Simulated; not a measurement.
# Ba2Ti2O6, r2SCAN: a self-consistent calculation at fixed positions

Program: an electronic-structure code (development build), plane waves with its own PAW datasets. The cell matches entry 9014627 of the Crystallography Open Database, at 0.983 times its volume per atom.

## Input

Lengths are in Å, energies in eV and positions fractional. Keys for the starting density, mixing and convergence are left out.

```yaml
crystal:
  lattice:
    - [-3.95838199, -2.81967345, 2.82931931]
    - [-3.95838199, 2.81967345, -2.82931931]
    - [0.0, 2.81967345, 2.82931931]
  atoms:
    - { symbol: Ba, position: [0.0, 0.0, 0.0] }
    - { symbol: Ba, position: [0.5, 0.5, 0.0] }
    - { symbol: Ti, position: [0.00715, 0.49285, 0.5143] }
    - { symbol: Ti, position: [0.50715, 0.99285, 0.5143] }
    - { symbol: O, position: [0.2445, 0.7555, 0.489] }
    - { symbol: O, position: [0.7445, 0.2555, 0.489] }
    - { symbol: O, position: [0.246115, 0.253885, 0.50443] }
    - { symbol: O, position: [0.746115, 0.753885, 0.50443] }
    - { symbol: O, position: [0.002215, 0.497785, 0.99223] }
    - { symbol: O, position: [0.502215, 0.997785, 0.99223] }
kpoints:
  mp_grid: { grid: [3, 3, 5], shift: [0.0, 0.0, 0.5] }
magnetization:
  spin_polarized: false
scf:
  occupations: { method: fermi_dirac, width: 0.0571 }
hamiltonian:
  pseudopotentials: { kind: paw }
  xc: r2scan
basis:
  ecutwfc: 500
```

## Result

- Free energy: -20367.5841 eV per cell, -2036.7584 eV per atom (its zero depends on the PAW datasets)
- Energy extrapolated to zero smearing: -20367.5841 eV per cell
- Valence electrons: 80
- k-points at the start of the run: 16
- Spin: not polarised

Electrons near each atom are the smooth valence density's integral over a sphere (radii in Å: Ba 1.40, Ti 1.40, O 0.95). The spheres may overlap, only waves up to 11 Å⁻¹ are summed, and the values aren't ionic charges.

| Atom | Electrons |
|---|---|
| Ba 1 | 7.45 |
| Ba 2 | 7.45 |
| Ti 3 | 11.79 |
| Ti 4 | 11.79 |
| O 5 | 5.76 |
| O 6 | 5.76 |
| O 7 | 5.76 |
| O 8 | 5.76 |
| O 9 | 5.76 |
| O 10 | 5.76 |

Long-wave Fourier components of the smooth valence density, as its integral over the cell times exp(-iG·r), in electrons:

| h k l | d, Å | Re | Im |
|---|---|---|---|
| 0 0 1 | 3.994 | -17.0 | 1.65 |
| 1 -1 0 | 3.994 | -17.0 | 1.65 |
| 1 1 0 | 3.958 | -17.0 | 0.00 |
| 1 -1 1 | 2.829 | 10.7 | -1.67 |
| 1 -1 -1 | 2.820 | 11.0 | 0.00 |
| 0 2 0 | 2.812 | 10.8 | 2.52 |
| 1 1 1 | 2.812 | 10.8 | -2.52 |
| 1 1 -1 | 2.812 | 10.8 | 2.52 |
| 2 0 0 | 2.812 | 10.8 | -2.52 |
| 0 2 -1 | 2.302 | 14.3 | -3.38 |
| 2 0 1 | 2.302 | 14.3 | 3.38 |
| 0 2 1 | 2.297 | 14.0 | 0.00 |
| 2 0 -1 | 2.297 | 14.0 | 0.00 |
| 0 0 2 | 1.997 | 29.4 | -0.56 |

This state isn't known to be the ground state.
